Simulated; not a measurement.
# FeTi2O6, PBEsol: a self-consistent calculation at fixed positions

Program: an electronic-structure code (development build), plane waves with its own PAW datasets. The cell is a crystal's, with a point defect. It was generated, and needn't be a real material.

## Input

Lengths are in Å, energies in eV and positions fractional. Keys for the starting density, mixing and convergence are left out.

```yaml
crystal:
  lattice:
    - [0.026344, -2.860699, 4.217679]
    - [2.305431, -1.654546, -4.207612]
    - [3.179071, 1.646759, 4.236926]
  atoms:
    - { symbol: Fe, position: [0.640617, 0.340063, 0.065707] }
    - { symbol: Ti, position: [0.860673, 0.144207, 0.423325] }
    - { symbol: Ti, position: [0.144033, 0.848245, 0.557379] }
    - { symbol: O, position: [0.033793, 0.557352, 0.758199] }
    - { symbol: O, position: [0.430938, 0.232775, 0.750374] }
    - { symbol: O, position: [0.754996, 0.93841, 0.756929] }
    - { symbol: O, position: [0.93536, 0.432755, 0.24698] }
    - { symbol: O, position: [0.548006, 0.742317, 0.239815] }
    - { symbol: O, position: [0.241705, 0.055621, 0.247558] }
kpoints:
  mp_grid: { grid: [4, 4, 4], shift: [0.5, 0.0, 0.0] }
magnetization:
  spin_polarized: false
scf:
  occupations: { method: fermi_dirac }
  lower_state_search: "off"
hamiltonian:
  pseudopotentials: { kind: paw }
  xc: pbesol
basis:
  ecutwfc: 420
```

## Result

- Free energy: -12764.6819 eV per cell, -1418.2980 eV per atom (its zero depends on the PAW datasets)
- Energy extrapolated to zero smearing: -12764.5282 eV per cell
- Valence electrons: 76
- k-points at the start of the run: 32
- Spin: not polarised

Electrons near each atom are the smooth valence density's integral over a sphere (radii in Å: Fe 1.40, Ti 1.40, O 0.95). The spheres may overlap, only waves up to 11 Å⁻¹ are summed, and the values aren't ionic charges.

| Atom | Electrons |
|---|---|
| Fe 1 | 15.86 |
| Ti 2 | 11.51 |
| Ti 3 | 11.54 |
| O 4 | 5.55 |
| O 5 | 5.54 |
| O 6 | 5.54 |
| O 7 | 5.62 |
| O 8 | 5.57 |
| O 9 | 5.63 |

Long-wave Fourier components of the smooth valence density, as its integral over the cell times exp(-iG·r), in electrons:

| h k l | d, Å | Re | Im |
|---|---|---|---|
| 0 0 1 | 4.663 | -3.45 | -6.27 |
| 1 -1 1 | 4.219 | 3.24 | -8.98 |
| 1 0 0 | 4.201 | 3.38 | 10.2 |
| 0 1 0 | 4.180 | 3.89 | -10.7 |
| 1 0 1 | 3.740 | -10.9 | 12.3 |
| 0 1 -1 | 3.735 | -8.07 | -12.3 |
| 1 -1 0 | 3.704 | -10.5 | -12.3 |
| 1 -1 2 | 2.758 | -19.2 | -5.04 |
| 1 0 -1 | 2.734 | -18.5 | 5.49 |
| 0 1 1 | 2.724 | -18.3 | -5.99 |
| 2 -1 1 | 2.548 | 10.9 | -1.02 |
| 1 1 0 | 2.541 | 11.1 | -0.04 |
| 1 -2 1 | 2.537 | 11.6 | -1.49 |
| 0 1 -2 | 2.370 | -0.27 | -8.96 |

This state isn't known to be the ground state.
